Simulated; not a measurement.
# InNd3NO8Ta2Lu2, r2SCAN: a self-consistent calculation at fixed positions

Program: an electronic-structure code (development build), plane waves with its own PAW datasets. The cell is a stack of two films. It was generated, and needn't be a real material.

## Input

Lengths are in Å, energies in eV and positions fractional. Keys for the starting density, mixing and convergence are left out.

```yaml
crystal:
  lattice:
    - [5.146647, 0.074905, -0.131935]
    - [-0.07358, -5.260715, -0.01144]
    - [-0.274783, 0.024256, 10.677734]
  atoms:
    - { symbol: In, position: [0.119726, 0.320794, 0.322758] }
    - { symbol: Nd, position: [0.122045, 0.815544, 0.104107], spin: 3.0 }
    - { symbol: Nd, position: [0.629882, 0.836305, 0.321682], spin: 3.0 }
    - { symbol: Nd, position: [0.629313, 0.331125, 0.115732], spin: 3.0 }
    - { symbol: "N", position: [0.631333, 0.833805, 0.108043] }
    - { symbol: O, position: [0.3586, 0.613577, 0.523488] }
    - { symbol: O, position: [0.374828, 0.864119, 0.774706] }
    - { symbol: O, position: [0.213608, 0.365097, 0.774823] }
    - { symbol: O, position: [0.209179, 0.111136, 0.528803] }
    - { symbol: O, position: [0.726372, 0.013575, 0.531795] }
    - { symbol: O, position: [0.721124, 0.451427, 0.773588] }
    - { symbol: O, position: [0.863335, 0.955764, 0.764141] }
    - { symbol: O, position: [0.847032, 0.511548, 0.535024] }
    - { symbol: Ta, position: [0.609028, 0.686183, 0.899711] }
    - { symbol: Ta, position: [0.984879, 0.189546, 0.89804] }
    - { symbol: Lu, position: [0.064939, 0.717045, 0.661984] }
    - { symbol: Lu, position: [0.503958, 0.236888, 0.647494] }
kpoints:
  mp_grid: { grid: [4, 4, 2], shift: [0.5, 0.0, 0.5] }
magnetization:
  spin_polarized: true
scf:
  occupations: { method: fermi_dirac }
hamiltonian:
  pseudopotentials: { kind: paw }
  xc: r2scan
basis:
  ecutwfc: 500
```

## Result

- Free energy: -81962.9054 eV per cell, -4821.3474 eV per atom (its zero depends on the PAW datasets)
- Energy extrapolated to zero smearing: -81962.7703 eV per cell
- Valence electrons: 184
- k-points at the start of the run: 16
- Spin: collinear
- Total spin moment of the cell: about 9.8 μB

Electrons near each atom are the smooth valence density's integral over a sphere (radii in Å: In 1.40, Nd 1.40, N 1.02, O 0.95, Ta 1.40, Lu 1.40). The spheres may overlap, only waves up to 11 Å⁻¹ are summed, and the values aren't ionic charges. The spin moments are the program's own, from other spheres that don't overlap.

| Atom | Electrons | Spin moment, μB |
|---|---|---|
| In 1 | 11.30 | 0.02 |
| Nd 2 | 11.62 | 3.20 |
| Nd 3 | 11.51 | 3.07 |
| Nd 4 | 11.65 | 3.30 |
| N 5 | 4.83 | -0.10 |
| O 6 | 5.46 | -0.68 |
| O 7 | 5.74 | 0.00 |
| O 8 | 5.72 | 0.10 |
| O 9 | 5.54 | -0.52 |
| O 10 | 5.51 | -0.67 |
| O 11 | 5.82 | 0.02 |
| O 12 | 5.80 | 0.06 |
| O 13 | 5.52 | -0.61 |
| Ta 14 | 11.21 | 0.19 |
| Ta 15 | 11.18 | 0.05 |
| Lu 16 | 23.38 | -0.02 |
| Lu 17 | 23.32 | -0.02 |

Long-wave Fourier components of the smooth valence density, as its integral over the cell times exp(-iG·r), in electrons:

| h k l | d, Å | Re | Im |
|---|---|---|---|
| 0 0 1 | 10.667 | -14.8 | 39.5 |
| 0 0 2 | 5.333 | -18.2 | -31.8 |
| 0 1 0 | 5.259 | -0.65 | 3.10 |
| 1 0 0 | 5.140 | -1.36 | 3.93 |
| 0 1 -1 | 4.727 | 0.46 | 9.15 |
| 1 0 -1 | 4.726 | -3.03 | 8.79 |
| 0 1 1 | 4.707 | 2.69 | 2.09 |
| 1 0 1 | 4.540 | 6.29 | 13.9 |
| 1 0 -2 | 3.800 | 5.10 | -2.13 |
| 0 1 -2 | 3.755 | -1.29 | -0.82 |
| 0 1 2 | 3.734 | 4.40 | -0.13 |
| 1 -1 0 | 3.730 | -1.33 | -13.9 |
| 1 1 0 | 3.624 | -0.78 | 17.3 |
| 1 0 2 | 3.610 | -9.19 | 11.3 |

This state isn't known to be the ground state. An open f shell has many self-consistent states, and a run often ends in a higher one.
